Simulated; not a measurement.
# Ba2Br8La2, PBE: a self-consistent calculation at fixed positions

Program: an electronic-structure code (development build), plane waves with its own PAW datasets. The cell is a known structure type with other elements put in, then strained and with its atoms displaced. It was generated, and needn't be a real material.

## Input

Lengths are in Å, energies in eV and positions fractional. Keys for the starting density, mixing and convergence are left out.

```yaml
crystal:
  lattice:
    - [-1.813581, 0.0166, 8.272342]
    - [7.069865, 0.005047, 0.004445]
    - [2.633261, 7.121942, 4.153753]
  atoms:
    - { symbol: Ba, position: [0.365929, 0.626882, 0.266883] }
    - { symbol: Ba, position: [0.637936, 0.394694, 0.715058] }
    - { symbol: Br, position: [0.357889, 0.634825, 0.874164] }
    - { symbol: Br, position: [0.769551, 0.981601, 0.872522] }
    - { symbol: Br, position: [0.624356, 0.353645, 0.136166] }
    - { symbol: Br, position: [0.23209, 0.02488, 0.123784] }
    - { symbol: Br, position: [0.955878, 0.364176, 0.331215] }
    - { symbol: Br, position: [0.7083, 0.796718, 0.346771] }
    - { symbol: Br, position: [0.052797, 0.643357, 0.652311] }
    - { symbol: Br, position: [0.286077, 0.210421, 0.648106] }
    - { symbol: La, position: [0.006199, 0.753506, 0.997002] }
    - { symbol: La, position: [0.00854, 0.253107, 0.998555] }
kpoints:
  mp_grid: { grid: [3, 3, 3], shift: [0.0, 0.0, 0.5] }
magnetization:
  spin_polarized: false
scf:
  occupations: { method: fermi_dirac }
  lower_state_search: "off"
hamiltonian:
  pseudopotentials: { kind: paw }
  xc: pbe
basis:
  ecutwfc: 420
```

## Result

- Free energy: -46689.1318 eV per cell, -3890.7610 eV per atom (its zero depends on the PAW datasets)
- Energy extrapolated to zero smearing: -46689.1085 eV per cell
- Valence electrons: 98
- k-points at the start of the run: 14
- Spin: not polarised

Electrons near each atom are the smooth valence density's integral over a sphere (radii in Å: Ba 1.40, Br 1.40, La 1.40). The spheres may overlap, only waves up to 11 Å⁻¹ are summed, and the values aren't ionic charges.

| Atom | Electrons |
|---|---|
| Ba 1 | 7.31 |
| Ba 2 | 7.30 |
| Br 3 | 6.13 |
| Br 4 | 6.11 |
| Br 5 | 6.09 |
| Br 6 | 6.12 |
| Br 7 | 6.12 |
| Br 8 | 6.11 |
| Br 9 | 6.11 |
| Br 10 | 6.11 |
| La 11 | 8.23 |
| La 12 | 8.23 |

Long-wave Fourier components of the smooth valence density, as its integral over the cell times exp(-iG·r), in electrons:

| h k l | d, Å | Re | Im |
|---|---|---|---|
| 1 0 1 | 7.165 | 9.50 | -0.70 |
| 1 0 0 | 7.138 | 9.42 | -1.52 |
| 0 0 1 | 7.111 | 18.4 | -0.53 |
| 0 1 1 | 6.219 | 10.3 | -0.37 |
| 0 1 0 | 6.207 | -11.0 | 0.34 |
| 1 -1 0 | 5.966 | 1.46 | 0.43 |
| 1 1 1 | 4.820 | -0.46 | 0.59 |
| 1 -1 1 | 4.573 | 6.40 | 1.64 |
| 1 -1 -1 | 4.568 | -5.90 | 0.14 |
| 2 0 1 | 4.137 | 9.81 | -1.19 |
| 1 0 2 | 4.121 | 6.12 | -0.37 |
| 1 0 -1 | 4.106 | 6.96 | -1.76 |
| 1 1 2 | 3.997 | -7.97 | 0.18 |
| 1 1 0 | 3.982 | 6.55 | 0.20 |

This state isn't known to be the ground state.
